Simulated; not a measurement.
# NNd, r2SCAN +U: a self-consistent calculation at fixed positions

Program: an electronic-structure code (development build), plane waves with its own PAW datasets. The cell is a known structure type with other elements put in, then strained and with its atoms displaced. It was generated, and needn't be a real material.

## Input

Lengths are in Å, energies in eV and positions fractional. Keys for the starting density, mixing and convergence are left out.

```yaml
crystal:
  lattice:
    - [0.03905, 2.590939, 2.579996]
    - [2.588209, 0.040502, 2.578544]
    - [2.621644, 2.622922, 0.007067]
  atoms:
    - { symbol: "N", position: [0.469278, 0.529151, 0.494379] }
    - { symbol: Nd, position: [0.010713, 0.964451, 0.982309] }
kpoints:
  mp_grid: { grid: [6, 6, 6], shift: [0.0, 0.0, 0.0] }
magnetization:
  spin_polarized: false
scf:
  occupations: { method: fermi_dirac }
hamiltonian:
  pseudopotentials: { kind: paw }
  xc: r2scan
  hubbard:
    projectors: all-electron-ortho-atomic
    sites: [{ species: Nd, l: f, u_eff: 4.94 }]
basis:
  ecutwfc: 500
```

## Result

- Free energy: -7728.4477 eV per cell, -3864.2239 eV per atom (its zero depends on the PAW datasets)
- Energy extrapolated to zero smearing: -7728.3931 eV per cell
- Valence electrons: 19
- k-points at the start of the run: 112
- Spin: not polarised

Electrons near each atom are the smooth valence density's integral over a sphere (radii in Å: N 1.02, Nd 1.40). The spheres may overlap, only waves up to 11 Å⁻¹ are summed, and the values aren't ionic charges.

| Atom | Electrons |
|---|---|
| N 1 | 4.79 |
| Nd 2 | 11.54 |

Eigenvalues of the Hubbard occupation matrices (for one spin):

- Nd 2 4f: 0.01 0.01 0.01 0.02 0.02 0.55 0.99

Long-wave Fourier components of the smooth valence density, as its integral over the cell times exp(-iG·r), in electrons:

| h k l | d, Å | Re | Im |
|---|---|---|---|
| 1 1 1 | 3.015 | 2.79 | 1.58 |
| 0 0 1 | 3.004 | 2.96 | 0.61 |
| 1 0 0 | 2.955 | 2.97 | -1.11 |
| 0 1 0 | 2.953 | 2.83 | 2.08 |
| 1 0 1 | 2.586 | 8.27 | 0.93 |
| 0 1 1 | 2.585 | 8.01 | 1.25 |
| 1 1 0 | 2.576 | 8.25 | 0.84 |
| 1 1 2 | 1.854 | 4.05 | 1.07 |
| 2 1 1 | 1.828 | 3.97 | 0.87 |
| 1 2 1 | 1.826 | 3.76 | 0.90 |
| 1 0 -1 | 1.823 | 3.97 | -0.17 |
| 0 1 -1 | 1.822 | 3.99 | -0.09 |
| 1 -1 0 | 1.803 | 3.69 | -0.06 |
| 2 1 2 | 1.573 | 0.20 | 0.08 |

This state isn't known to be the ground state.
